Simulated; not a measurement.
# Ba2Mg2F8, r2SCAN: a self-consistent calculation at fixed positions

Program: an electronic-structure code (development build), plane waves with its own PAW datasets. The cell matches entry 2104454 of the Crystallography Open Database, at 0.985 times its volume per atom.

## Input

Lengths are in Å, energies in eV and positions fractional. Keys for the starting density, mixing and convergence are left out.

```yaml
crystal:
  lattice:
    - [4.097425, 0.0, 0.0]
    - [2.048713, -7.200383, 0.0]
    - [0.0, 0.0, -5.782709]
  atoms:
    - { symbol: Ba, position: [0.85166, 0.29668, 0.46223] }
    - { symbol: Ba, position: [0.14834, 0.70332, 0.96223] }
    - { symbol: Mg, position: [0.41439, 0.17122, 0.0] }
    - { symbol: Mg, position: [0.58561, 0.82878, 0.5] }
    - { symbol: F, position: [0.30408, 0.39184, 0.1956] }
    - { symbol: F, position: [0.69592, 0.60816, 0.6956] }
    - { symbol: F, position: [0.33451, 0.33098, 0.7337] }
    - { symbol: F, position: [0.66549, 0.66902, 0.2337] }
    - { symbol: F, position: [0.47488, 0.05024, 0.3098] }
    - { symbol: F, position: [0.52512, 0.94976, 0.8098] }
    - { symbol: F, position: [0.92137, 0.15726, 0.0084] }
    - { symbol: F, position: [0.07863, 0.84274, 0.5084] }
kpoints:
  mp_grid: { grid: [5, 3, 3], shift: [0.0, 0.5, 0.5] }
magnetization:
  spin_polarized: false
scf:
  occupations: { method: fermi_dirac }
  lower_state_search: "off"
hamiltonian:
  pseudopotentials: { kind: paw }
  xc: r2scan
basis:
  ecutwfc: 500
```

## Result

- Free energy: -22284.7563 eV per cell, -1857.0630 eV per atom (its zero depends on the PAW datasets)
- Energy extrapolated to zero smearing: -22284.7563 eV per cell
- Valence electrons: 96
- k-points at the start of the run: 16
- Spin: not polarised

Electrons near each atom are the smooth valence density's integral over a sphere (radii in Å: Ba 1.40, Mg 1.40, F 0.96). The spheres may overlap, only waves up to 11 Å⁻¹ are summed, and the values aren't ionic charges.

| Atom | Electrons |
|---|---|
| Ba 1 | 7.35 |
| Ba 2 | 7.35 |
| Mg 3 | 10.01 |
| Mg 4 | 10.01 |
| F 5 | 6.79 |
| F 6 | 6.79 |
| F 7 | 6.78 |
| F 8 | 6.78 |
| F 9 | 6.79 |
| F 10 | 6.79 |
| F 11 | 6.76 |
| F 12 | 6.76 |

Long-wave Fourier components of the smooth valence density, as its integral over the cell times exp(-iG·r), in electrons:

| h k l | d, Å | Re | Im |
|---|---|---|---|
| 0 1 0 | 7.200 | 7.21 | 0.00 |
| 0 1 1 | 4.509 | -3.37 | -14.2 |
| 0 1 -1 | 4.509 | 3.37 | -14.2 |
| 1 0 0 | 3.941 | -19.1 | 0.00 |
| 1 1 0 | 3.941 | -19.1 | 0.00 |
| 0 2 0 | 3.600 | -14.9 | 0.00 |
| 1 0 1 | 3.257 | -0.25 | -10.2 |
| 1 0 -1 | 3.257 | 0.25 | -10.2 |
| 1 1 1 | 3.257 | 0.25 | 10.2 |
| 1 1 -1 | 3.257 | -0.25 | 10.2 |
| 1 2 0 | 3.116 | 5.63 | 0.00 |
| 1 -1 0 | 3.116 | 5.63 | 0.00 |
| 0 2 1 | 3.056 | -4.98 | -20.9 |
| 0 2 -1 | 3.056 | 4.98 | -20.9 |

This state isn't known to be the ground state.
